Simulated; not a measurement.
# Ge8Sc4Tm4, r2SCAN: a self-consistent calculation at fixed positions

Program: an electronic-structure code (development build), plane waves with its own PAW datasets. The cell is a known structure type with other elements put in, at an estimated volume. It was generated, and needn't be a real material.

## Input

Lengths are in Å, energies in eV and positions fractional. Keys for the starting density, mixing and convergence are left out.

```yaml
crystal:
  lattice:
    - [0.0, 8.712693, 0.0]
    - [4.297274, 0.0, 0.0]
    - [2.148637, 4.356347, -8.095936]
  atoms:
    - { symbol: Ge, position: [0.42482, 0.42482, 0.15036] }
    - { symbol: Ge, position: [0.57518, 0.57518, 0.84964] }
    - { symbol: Sc, position: [0.60165, 0.35253, 0.29494] }
    - { symbol: Sc, position: [0.10341, 0.35253, 0.29494] }
    - { symbol: Sc, position: [0.39835, 0.64747, 0.70506] }
    - { symbol: Sc, position: [0.89659, 0.64747, 0.70506] }
    - { symbol: Tm, position: [0.20244, 0.20244, 0.59512] }
    - { symbol: Tm, position: [0.79756, 0.79756, 0.40488] }
    - { symbol: Ge, position: [0.07463, 0.57463, 0.85074] }
    - { symbol: Ge, position: [0.92537, 0.42537, 0.14926] }
    - { symbol: Tm, position: [0.23683, 0.0, 0.0] }
    - { symbol: Tm, position: [0.76317, 0.0, 0.0] }
    - { symbol: Ge, position: [0.5486, 0.19925, 0.6015] }
    - { symbol: Ge, position: [0.8499, 0.19925, 0.6015] }
    - { symbol: Ge, position: [0.4514, 0.80075, 0.3985] }
    - { symbol: Ge, position: [0.1501, 0.80075, 0.3985] }
kpoints:
  mp_grid: { grid: [3, 4, 3], shift: [0.0, 0.5, 0.0] }
magnetization:
  spin_polarized: false
scf:
  occupations: { method: fermi_dirac }
  lower_state_search: standard
hamiltonian:
  pseudopotentials: { kind: paw }
  xc: r2scan
basis:
  ecutwfc: 500
```

## Result

- Free energy: -94677.4797 eV per cell, -5917.3425 eV per atom (its zero depends on the PAW datasets)
- Energy extrapolated to zero smearing: -94676.8575 eV per cell
- Valence electrons: 248
- k-points at the start of the run: 12
- Spin: not polarised

Electrons near each atom are the smooth valence density's integral over a sphere (radii in Å: Ge 1.40, Sc 1.40, Tm 1.40). The spheres may overlap, only waves up to 11 Å⁻¹ are summed, and the values aren't ionic charges.

| Atom | Electrons |
|---|---|
| Ge 1 | 13.20 |
| Ge 2 | 13.20 |
| Sc 3 | 10.15 |
| Sc 4 | 10.15 |
| Sc 5 | 10.15 |
| Sc 6 | 10.15 |
| Tm 7 | 21.01 |
| Tm 8 | 21.01 |
| Ge 9 | 13.42 |
| Ge 10 | 13.42 |
| Tm 11 | 20.85 |
| Tm 12 | 20.85 |
| Ge 13 | 13.34 |
| Ge 14 | 13.34 |
| Ge 15 | 13.34 |
| Ge 16 | 13.34 |

Long-wave Fourier components of the smooth valence density, as its integral over the cell times exp(-iG·r), in electrons:

| h k l | d, Å | Re | Im |
|---|---|---|---|
| 0 0 1 | 8.096 | -15.1 | 0.00 |
| 1 0 0 | 7.673 | 6.45 | 0.00 |
| 1 0 1 | 7.673 | 6.45 | 0.00 |
| 1 0 2 | 4.588 | -3.79 | 0.00 |
| 1 0 -1 | 4.588 | -3.79 | 0.00 |
| 2 0 1 | 4.356 | -0.64 | 0.00 |
| 0 1 0 | 4.154 | 2.10 | 0.00 |
| 0 1 1 | 4.154 | 2.10 | 0.00 |
| 0 0 2 | 4.048 | 22.2 | 0.00 |
| 1 1 1 | 3.854 | 13.1 | 0.00 |
| 1 -1 0 | 3.854 | 13.1 | 0.00 |
| 2 0 0 | 3.836 | -18.9 | 0.00 |
| 2 0 2 | 3.836 | -18.9 | 0.00 |
| 1 1 0 | 3.480 | -5.84 | 0.00 |

This state isn't known to be the ground state.
